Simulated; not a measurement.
# Sc2Al2O2C, r2SCAN: a self-consistent calculation at fixed positions

Program: an electronic-structure code (development build), plane waves with its own PAW datasets. The cell is a crystal's, with a point defect. It was generated, and needn't be a real material.

## Input

Lengths are in Å, energies in eV and positions fractional. Keys for the starting density, mixing and convergence are left out.

```yaml
crystal:
  lattice:
    - [1.603979, 2.751305, -0.003487]
    - [-1.593402, 2.745199, 0.048273]
    - [-0.162917, -1.752541, 9.864176]
  atoms:
    - { symbol: Sc, position: [0.03047, 0.035747, 0.005085] }
    - { symbol: Sc, position: [0.480881, 0.500467, 0.498887] }
    - { symbol: Al, position: [0.748203, 0.724867, 0.227088] }
    - { symbol: Al, position: [0.271392, 0.253585, 0.781428] }
    - { symbol: O, position: [0.171315, 0.196925, 0.595356] }
    - { symbol: O, position: [0.802096, 0.787757, 0.409098] }
    - { symbol: C, position: [0.419866, 0.316154, 0.130161] }
kpoints:
  mp_grid: { grid: [6, 6, 2], shift: [0.0, 0.0, 0.0] }
magnetization:
  spin_polarized: false
scf:
  occupations: { method: fermi_dirac, width: 0.0188 }
  lower_state_search: "off"
hamiltonian:
  pseudopotentials: { kind: paw }
  xc: r2scan
basis:
  ecutwfc: 500
```

## Result

- Free energy: -6758.0124 eV per cell, -965.4303 eV per atom (its zero depends on the PAW datasets)
- Energy extrapolated to zero smearing: -6758.0080 eV per cell
- Valence electrons: 44
- k-points at the start of the run: 40
- Spin: not polarised

Electrons near each atom are the smooth valence density's integral over a sphere (radii in Å: Sc 1.40, Al 1.40, O 0.95, C 1.06). The spheres may overlap, only waves up to 11 Å⁻¹ are summed, and the values aren't ionic charges.

| Atom | Electrons |
|---|---|
| Sc 1 | 10.04 |
| Sc 2 | 10.36 |
| Al 3 | 3.15 |
| Al 4 | 2.41 |
| O 5 | 5.88 |
| O 6 | 5.92 |
| C 7 | 4.04 |

Long-wave Fourier components of the smooth valence density, as its integral over the cell times exp(-iG·r), in electrons:

| h k l | d, Å | Re | Im |
|---|---|---|---|
| 0 0 1 | 9.874 | -6.11 | -3.05 |
| 0 0 2 | 4.937 | 18.2 | -3.77 |
| 0 0 3 | 3.291 | -1.44 | -2.56 |
| 0 1 0 | 2.755 | 1.39 | -3.29 |
| 1 0 0 | 2.751 | 1.36 | -2.59 |
| 1 1 -1 | 2.732 | 0.28 | -1.15 |
| 1 0 -1 | 2.731 | 3.26 | -3.23 |
| 1 1 0 | 2.710 | 3.84 | -0.27 |
| 0 1 -1 | 2.694 | 5.37 | -3.70 |
| 0 1 1 | 2.615 | 11.8 | -2.01 |
| 1 0 1 | 2.576 | 10.6 | 0.21 |
| 1 1 -2 | 2.563 | 11.2 | -1.27 |
| 1 0 -2 | 2.527 | 9.00 | -2.13 |
| 1 1 1 | 2.509 | 8.62 | -0.49 |

This state isn't known to be the ground state.
